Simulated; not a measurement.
# BaYb2CoO5, r2SCAN: a self-consistent calculation at fixed positions

Program: an electronic-structure code (development build), plane waves with its own PAW datasets. The cell is a known structure type with other elements put in, then strained and with its atoms displaced. It was generated, and needn't be a real material.

## Input

Lengths are in Å, energies in eV and positions fractional. Keys for the starting density, mixing and convergence are left out.

```yaml
crystal:
  lattice:
    - [-0.010521, 5.710913, -0.004333]
    - [3.758247, -0.006904, -0.003724]
    - [1.879352, 2.856195, -5.517765]
  atoms:
    - { symbol: Ba, position: [0.49508, 0.473514, 0.012827] }
    - { symbol: Yb, position: [0.154537, 0.6874, 0.624382] }
    - { symbol: Yb, position: [0.784107, 0.297206, 0.402005] }
    - { symbol: Co, position: [0.036227, 0.010831, 0.978649] }
    - { symbol: O, position: [0.393728, 0.127468, 0.727515] }
    - { symbol: O, position: [0.880526, 0.15696, 0.71807] }
    - { symbol: O, position: [0.589357, 0.842807, 0.332568] }
    - { symbol: O, position: [0.069216, 0.80976, 0.319891] }
    - { symbol: O, position: [0.013436, 0.52339, 0.032357] }
kpoints:
  mp_grid: { grid: [4, 5, 3], shift: [0.5, 0.5, 0.5] }
magnetization:
  spin_polarized: false
scf:
  occupations: { method: fermi_dirac }
  lower_state_search: standard
hamiltonian:
  pseudopotentials: { kind: paw }
  xc: r2scan
basis:
  ecutwfc: 500
```

## Result

- Free energy: -41560.7180 eV per cell, -4617.8576 eV per atom (its zero depends on the PAW datasets)
- Energy extrapolated to zero smearing: -41560.5168 eV per cell
- Valence electrons: 105
- k-points at the start of the run: 30
- Spin: not polarised

Electrons near each atom are the smooth valence density's integral over a sphere (radii in Å: Ba 1.40, Yb 1.40, Co 1.39, O 0.95). The spheres may overlap, only waves up to 11 Å⁻¹ are summed, and the values aren't ionic charges.

| Atom | Electrons |
|---|---|
| Ba 1 | 7.40 |
| Yb 2 | 22.26 |
| Yb 3 | 22.34 |
| Co 4 | 17.35 |
| O 5 | 5.71 |
| O 6 | 5.70 |
| O 7 | 5.68 |
| O 8 | 5.70 |
| O 9 | 5.89 |

Long-wave Fourier components of the smooth valence density, as its integral over the cell times exp(-iG·r), in electrons:

| h k l | d, Å | Re | Im |
|---|---|---|---|
| 0 0 1 | 5.514 | -11.5 | 4.07 |
| 1 0 1 | 5.074 | 25.5 | -2.91 |
| 1 0 0 | 5.068 | 29.4 | 0.02 |
| 0 1 1 | 3.559 | 4.16 | 1.96 |
| 0 1 0 | 3.555 | 2.80 | -0.39 |
| 1 -1 0 | 3.145 | -23.4 | -7.66 |
| 1 1 1 | 3.134 | -19.1 | -4.71 |
| 1 0 2 | 3.093 | -15.4 | -2.51 |
| 1 0 -1 | 3.089 | -16.1 | -12.5 |
| 2 0 1 | 2.855 | 31.5 | 2.97 |
| 0 0 2 | 2.757 | 10.6 | 4.31 |
| 1 -1 -1 | 2.733 | 32.4 | 0.58 |
| 1 -1 1 | 2.731 | 35.6 | -0.13 |
| 1 1 2 | 2.728 | 35.2 | 2.16 |

This state isn't known to be the ground state.
